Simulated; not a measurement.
# Sr3In2Br2Se5, a composed functional: a self-consistent calculation at fixed positions

Program: an electronic-structure code (development build), plane waves with its own PAW datasets. The cell is a slab in vacuum. It was generated, and needn't be a real material.

## Input

Lengths are in Å, energies in eV and positions fractional. Keys for the starting density, mixing and convergence are left out.

```yaml
crystal:
  lattice:
    - [4.683853, 0.0, 0.0]
    - [-0.051993, 4.694877, 0.0]
    - [0.0, 0.0, 28.87697518]
  atoms:
    - { symbol: Sr, position: [0.535596, 0.450576, 0.29435216] }
    - { symbol: Sr, position: [0.50526, 0.424628, 0.44661078] }
    - { symbol: Sr, position: [0.956249, 0.874667, 0.63290007] }
    - { symbol: In, position: [0.456414, 0.381927, 0.70564784] }
    - { symbol: In, position: [0.021177, 0.935216, 0.37198827] }
    - { symbol: Br, position: [0.487774, 0.395697, 0.58291701] }
    - { symbol: Br, position: [0.994494, 0.909468, 0.49574033] }
    - { symbol: Se, position: [0.46327, 0.868583, 0.69558415] }
    - { symbol: Se, position: [0.959452, 0.378732, 0.69671467] }
    - { symbol: Se, position: [0.018212, 0.430892, 0.38153134] }
    - { symbol: Se, position: [0.51458, 0.92821, 0.38190929] }
    - { symbol: Se, position: [0.024201, 0.956392, 0.29607922] }
kpoints:
  mp_grid: { grid: [4, 4, 1], shift: [0.5, 0.5, 0.0] }
magnetization:
  spin_polarized: false
scf:
  occupations: { method: cold, width: 0.2287 }
  lower_state_search: "off"
hamiltonian:
  pseudopotentials: { kind: paw }
  xc: { exchange: { pbe: 0.79, rpw86: 0.21 }, correlation: pbesol }
efield:
  axis: 3
  dipole_correction: true
basis:
  ecutwfc: 420
```

## Result

- Free energy: -54926.5680 eV per cell, -4577.2140 eV per atom (its zero depends on the PAW datasets)
- Energy extrapolated to zero smearing: -54926.5594 eV per cell
- Valence electrons: 150
- k-points at the start of the run: 8
- Spin: not polarised

Electrons near each atom are the smooth valence density's integral over a sphere (radii in Å: Sr 1.40, In 1.40, Br 1.40, Se 1.40). The spheres may overlap, only waves up to 11 Å⁻¹ are summed, and the values aren't ionic charges.

| Atom | Electrons |
|---|---|
| Sr 1 | 7.93 |
| Sr 2 | 8.02 |
| Sr 3 | 8.04 |
| In 4 | 11.94 |
| In 5 | 12.28 |
| Br 6 | 6.02 |
| Br 7 | 6.03 |
| Se 8 | 15.41 |
| Se 9 | 15.40 |
| Se 10 | 15.49 |
| Se 11 | 15.50 |
| Se 12 | 15.34 |

Long-wave Fourier components of the smooth valence density, as its integral over the cell times exp(-iG·r), in electrons:

| h k l | d, Å | Re | Im |
|---|---|---|---|
| 0 0 1 | 28.877 | -82.7 | -5.81 |
| 0 0 2 | 14.438 | -37.5 | 22.2 |
| 0 0 3 | 9.626 | 77.3 | -37.1 |
| 0 0 4 | 7.219 | -23.0 | 27.4 |
| 0 0 5 | 5.775 | -26.0 | 7.31 |
| 0 0 6 | 4.813 | 9.43 | -37.1 |
| 0 1 0 | 4.695 | 6.92 | 1.15 |
| 1 0 0 | 4.684 | 7.00 | -2.67 |
| 0 1 1 | 4.634 | 3.01 | -19.2 |
| 0 1 -1 | 4.634 | -11.7 | 14.9 |
| 1 0 1 | 4.623 | -5.24 | -17.7 |
| 1 0 -1 | 4.623 | -4.13 | 19.0 |
| 0 1 2 | 4.465 | -6.32 | 13.8 |
| 0 1 -2 | 4.465 | 1.86 | -9.85 |

This state isn't known to be the ground state.
